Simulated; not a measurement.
# Ru2Sb4, r2SCAN +U: a self-consistent calculation at fixed positions

Program: an electronic-structure code (development build), plane waves with its own PAW datasets. The cell is a known structure type with other elements put in, at an estimated volume. It was generated, and needn't be a real material.

## Input

Lengths are in Å, energies in eV and positions fractional. Keys for the starting density, mixing and convergence are left out.

```yaml
crystal:
  lattice:
    - [5.21112914, 0.0, 0.0]
    - [0.0, 6.3519405, 0.0]
    - [0.0, 0.0, 3.8616634]
  atoms:
    - { symbol: Ru, position: [0.0, 0.0, 0.0] }
    - { symbol: Ru, position: [0.5, 0.5, 0.5] }
    - { symbol: Sb, position: [0.2189, 0.3593, 0.0] }
    - { symbol: Sb, position: [0.7811, 0.6407, 0.0] }
    - { symbol: Sb, position: [0.7189, 0.1407, 0.5] }
    - { symbol: Sb, position: [0.2811, 0.8593, 0.5] }
kpoints:
  mp_grid: { grid: [4, 3, 5], shift: [0.0, 0.0, 0.0] }
magnetization:
  spin_polarized: false
scf:
  occupations: { method: fermi_dirac, width: 0.0692 }
  lower_state_search: "off"
hamiltonian:
  pseudopotentials: { kind: paw }
  xc: r2scan
  hubbard:
    projectors: all-electron-ortho-atomic
    sites: [{ species: Ru, l: d, u_eff: 2.05 }]
basis:
  ecutwfc: 500
```

## Result

- Free energy: -37774.5202 eV per cell, -6295.7534 eV per atom (its zero depends on the PAW datasets)
- Energy extrapolated to zero smearing: -37774.4782 eV per cell
- Valence electrons: 92
- k-points at the start of the run: 18
- Spin: not polarised

Electrons near each atom are the smooth valence density's integral over a sphere (radii in Å: Ru 1.40, Sb 1.40). The spheres may overlap, only waves up to 11 Å⁻¹ are summed, and the values aren't ionic charges.

| Atom | Electrons |
|---|---|
| Ru 1 | 15.64 |
| Ru 2 | 15.64 |
| Sb 3 | 13.25 |
| Sb 4 | 13.25 |
| Sb 5 | 13.25 |
| Sb 6 | 13.25 |

Eigenvalues of the Hubbard occupation matrices (for one spin):

- Ru 1 4d: 0.66 0.68 0.81 0.86 0.89
- Ru 2 4d: 0.66 0.68 0.81 0.86 0.89

Long-wave Fourier components of the smooth valence density, as its integral over the cell times exp(-iG·r), in electrons:

| h k l | d, Å | Re | Im |
|---|---|---|---|
| 1 1 0 | 4.029 | 18.8 | 0.00 |
| 1 -1 0 | 4.029 | 18.8 | 0.00 |
| 0 1 1 | 3.300 | -2.96 | 0.00 |
| 0 1 -1 | 3.300 | -2.96 | 0.00 |
| 0 2 0 | 3.176 | 13.3 | 0.00 |
| 1 0 1 | 3.103 | 27.2 | 0.00 |
| 1 0 -1 | 3.103 | 27.2 | 0.00 |
| 1 1 1 | 2.788 | -25.1 | 0.00 |
| 1 1 -1 | 2.788 | -25.1 | 0.00 |
| 1 -1 1 | 2.788 | 25.1 | 0.00 |
| 1 -1 -1 | 2.788 | 25.1 | 0.00 |
| 1 2 0 | 2.712 | 31.1 | 0.00 |
| 1 -2 0 | 2.712 | -31.1 | 0.00 |
| 2 0 0 | 2.606 | -12.1 | 0.00 |

This state isn't known to be the ground state.
